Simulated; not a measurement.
# BaRhO3, PBE: a self-consistent calculation at fixed positions

Program: an electronic-structure code (development build), plane waves with its own PAW datasets. The cell is a known structure type with other elements put in, then strained and with its atoms displaced. It was generated, and needn't be a real material.

## Input

Lengths are in Å, energies in eV and positions fractional. Keys for the starting density, mixing and convergence are left out.

```yaml
crystal:
  lattice:
    - [4.021532, -0.005151, -0.020339]
    - [-0.005151, 4.047144, -0.046493]
    - [-0.020339, -0.046493, 3.985433]
  atoms:
    - { symbol: Ba, position: [0.506522, 0.494641, 0.503759] }
    - { symbol: Rh, position: [0.991061, 0.996986, 0.011526] }
    - { symbol: O, position: [0.016884, 0.512582, 0.025944] }
    - { symbol: O, position: [0.510925, 0.997947, 0.001878] }
    - { symbol: O, position: [0.005881, 0.9969, 0.503366] }
kpoints:
  mp_grid: { grid: [5, 5, 5], shift: [0.0, 0.5, 0.5] }
magnetization:
  spin_polarized: false
scf:
  occupations: { method: fermi_dirac }
  lower_state_search: "off"
hamiltonian:
  pseudopotentials: { kind: paw }
  xc: pbe
basis:
  ecutwfc: 420
```

## Result

- Free energy: -14054.9422 eV per cell, -2810.9884 eV per atom (its zero depends on the PAW datasets)
- Energy extrapolated to zero smearing: -14054.8608 eV per cell
- Valence electrons: 45
- k-points at the start of the run: 63
- Spin: not polarised

Electrons near each atom are the smooth valence density's integral over a sphere (radii in Å: Ba 1.40, Rh 1.40, O 0.95). The spheres may overlap, only waves up to 11 Å⁻¹ are summed, and the values aren't ionic charges.

| Atom | Electrons |
|---|---|
| Ba 1 | 7.43 |
| Rh 2 | 16.74 |
| O 3 | 5.66 |
| O 4 | 5.67 |
| O 5 | 5.67 |

Long-wave Fourier components of the smooth valence density, as the integral over the cell of the density times exp(-iG·r), in electrons:

| h k l | d, Å | Re | Im |
|---|---|---|---|
| 0 1 0 | 4.046 | 12.5 | 0.63 |
| 1 0 0 | 4.021 | 12.5 | 0.54 |
| 0 0 1 | 3.985 | 12.4 | -1.57 |
| 0 1 -1 | 2.873 | 8.89 | 0.67 |
| 1 -1 0 | 2.856 | 8.82 | 0.38 |
| 1 1 0 | 2.848 | 8.84 | 1.71 |
| 1 0 -1 | 2.845 | 8.71 | 1.81 |
| 1 0 1 | 2.816 | 8.52 | -0.90 |
| 0 1 1 | 2.807 | 8.74 | 0.55 |
| 1 1 -1 | 2.344 | -4.64 | 1.44 |
| 1 -1 1 | 2.332 | -4.40 | 1.21 |
| 1 -1 -1 | 2.312 | -4.44 | 0.89 |
| 1 1 1 | 2.292 | -4.14 | 1.69 |
| 0 2 0 | 2.023 | 16.8 | 0.03 |

This state isn't known to be the ground state.
